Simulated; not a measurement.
# RhMn3N, PBE with spin-orbit coupling: a self-consistent calculation at fixed positions

Program: an electronic-structure code (development build), plane waves with its own PAW datasets. The cell matches entry 1009048 of the Crystallography Open Database, at 0.996 times its volume per atom.

## Input

Lengths are in Å, energies in eV and positions fractional. Keys for the starting density, mixing and convergence are left out.

```yaml
crystal:
  lattice:
    - [3.932945, 0.0, 0.0]
    - [0.0, 3.932945, 0.0]
    - [0.0, 0.0, 3.932945]
  atoms:
    - { symbol: Rh, position: [0.0, 0.0, 0.0], spin: 1, spin_axis: [0.0108, 0.99031, 0.13846] }
    - { symbol: Mn, position: [0.0, 0.5, 0.5], spin: 4.5, spin_axis: [0.0108, 0.99031, 0.13846] }
    - { symbol: Mn, position: [0.5, 0.0, 0.5], spin: 4.5, spin_axis: [0.0108, 0.99031, 0.13846] }
    - { symbol: Mn, position: [0.5, 0.5, 0.0], spin: 4.5, spin_axis: [0.0108, 0.99031, 0.13846] }
    - { symbol: "N", position: [0.5, 0.5, 0.5] }
kpoints:
  mp_grid: { grid: [5, 5, 5], shift: [0.5, 0.5, 0.5] }
magnetization:
  noncollinear: true
  spin_orbit: true
scf:
  occupations: { method: gaussian, width: 0.0585 }
hamiltonian:
  pseudopotentials: { kind: paw_fr }
  xc: pbe
basis:
  ecutwfc: 420
```

## Result

- Free energy: -18487.0623 eV per cell, -3697.4125 eV per atom (its zero depends on the PAW datasets)
- Energy extrapolated to zero smearing: -18487.0564 eV per cell
- Valence electrons: 67
- k-points at the start of the run: 63
- Spin: spinor wavefunctions
- Total spin moment of the cell: about (0.0, 0.0, 0.0) μB

Electrons near each atom are the smooth valence density's integral over a sphere (radii in Å: Rh 1.40, Mn 1.40, N 1.02). The spheres may overlap, only waves up to 11 Å⁻¹ are summed, and the values aren't ionic charges. The spin moments are the program's own, under a smooth weight round each atom that overlaps its neighbours', so an atom can show some of a neighbour's spin and they needn't add up to the total.

| Atom | Electrons | Spin moment (x, y, z), μB |
|---|---|---|
| Rh 1 | 16.22 | 0.00, -0.01, -0.01 |
| Mn 2 | 14.83 | -2.10, -1.24, -1.26 |
| Mn 3 | 14.83 | 1.06, 2.31, -1.04 |
| Mn 4 | 14.83 | 1.04, -1.08, 2.30 |
| N 5 | 5.17 | 0.00, 0.00, 0.00 |

Long-wave Fourier components of the smooth valence density, as its integral over the cell times exp(-iG·r), in electrons:

| h k l | d, Å | Re | Im |
|---|---|---|---|
| 0 0 1 | 3.933 | -2.93 | 0.00 |
| 0 1 0 | 3.933 | -2.93 | 0.00 |
| 1 0 0 | 3.933 | -2.93 | 0.00 |
| 0 1 1 | 2.781 | 3.25 | 0.00 |
| 0 1 -1 | 2.781 | 3.25 | 0.00 |
| 1 0 1 | 2.781 | 3.25 | 0.00 |
| 1 0 -1 | 2.781 | 3.25 | 0.00 |
| 1 1 0 | 2.781 | 3.25 | 0.00 |
| 1 -1 0 | 2.781 | 3.25 | 0.00 |
| 1 1 1 | 2.271 | 30.6 | 0.00 |
| 1 1 -1 | 2.271 | 30.6 | 0.00 |
| 1 -1 1 | 2.271 | 30.6 | 0.00 |
| 1 -1 -1 | 2.271 | 30.6 | 0.00 |
| 0 0 2 | 1.966 | 30.6 | 0.00 |

This state isn't known to be the ground state.
